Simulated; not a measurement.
# Sb2Ca4, HSE06: a self-consistent calculation at fixed positions

Program: an electronic-structure code (development build), plane waves with its own PAW datasets. The cell is strained, with displaced atoms. It was generated, and needn't be a real material.

## Input

Lengths are in Å, energies in eV and positions fractional. Keys for the starting density, mixing and convergence are left out.

```yaml
crystal:
  lattice:
    - [-0.031324, 4.748859, 0.012297]
    - [4.751868, -0.031324, 0.01743]
    - [2.329816, 2.337281, -8.198556]
  atoms:
    - { symbol: Sb, position: [0.160341, 0.120407, 0.744566] }
    - { symbol: Ca, position: [0.657402, 0.678951, 0.674305] }
    - { symbol: Ca, position: [0.355196, 0.303795, 0.337415] }
    - { symbol: Ca, position: [0.510791, 0.015844, 0.995962] }
    - { symbol: Ca, position: [0.011403, 0.481462, 0.996418] }
    - { symbol: Sb, position: [0.863569, 0.869963, 0.29962] }
kpoints:
  mp_grid: { grid: [3, 3, 1], shift: [0, 0, 0] }
magnetization:
  spin_polarized: false
scf:
  occupations: { method: fermi_dirac, width: 0.1035 }
hamiltonian:
  pseudopotentials: { kind: paw }
  xc: hse06
basis:
  ecutwfc: 420
```

## Result

The hybrid ran on the mesh above. Its free energy and density were then corrected to a 4×4×3 mesh, by adding the change that a PBE run showed between the two meshes.

- Free energy: -20253.5837 eV per cell, -3375.5973 eV per atom (its zero depends on the PAW datasets)
- Valence electrons: 70
- k-points at the start of the run: 5
- Spin: not polarised

Electrons near each atom are the smooth valence density's integral over a sphere (radii in Å: Sb 1.40, Ca 1.40). The spheres may overlap, only waves up to 11 Å⁻¹ are summed, and the values aren't ionic charges.

| Atom | Electrons |
|---|---|
| Sb 1 | 13.27 |
| Ca 2 | 8.36 |
| Ca 3 | 8.33 |
| Ca 4 | 8.46 |
| Ca 5 | 8.46 |
| Sb 6 | 13.21 |

Long-wave Fourier components of the smooth valence density, as its integral over the cell times exp(-iG·r), in electrons:

| h k l | d, Å | Re | Im |
|---|---|---|---|
| 0 0 1 | 8.213 | 4.51 | 1.40 |
| 0 1 0 | 4.573 | 10.9 | -1.38 |
| 1 0 0 | 4.568 | 5.32 | -0.73 |
| 0 1 1 | 4.555 | 4.32 | -3.21 |
| 1 0 1 | 4.555 | 9.53 | -3.04 |
| 0 0 2 | 4.107 | -13.4 | 7.01 |
| 0 1 -1 | 3.602 | -4.20 | -3.08 |
| 1 0 -1 | 3.597 | -5.88 | -1.21 |
| 1 0 2 | 3.578 | -3.58 | 4.43 |
| 0 1 2 | 3.575 | -5.52 | 2.99 |
| 1 -1 0 | 3.381 | 19.2 | -2.21 |
| 1 1 1 | 3.337 | 19.3 | -3.40 |
| 1 -1 1 | 3.128 | -19.5 | 1.78 |
| 1 -1 -1 | 3.125 | -20.2 | 1.11 |

This state isn't known to be the ground state.
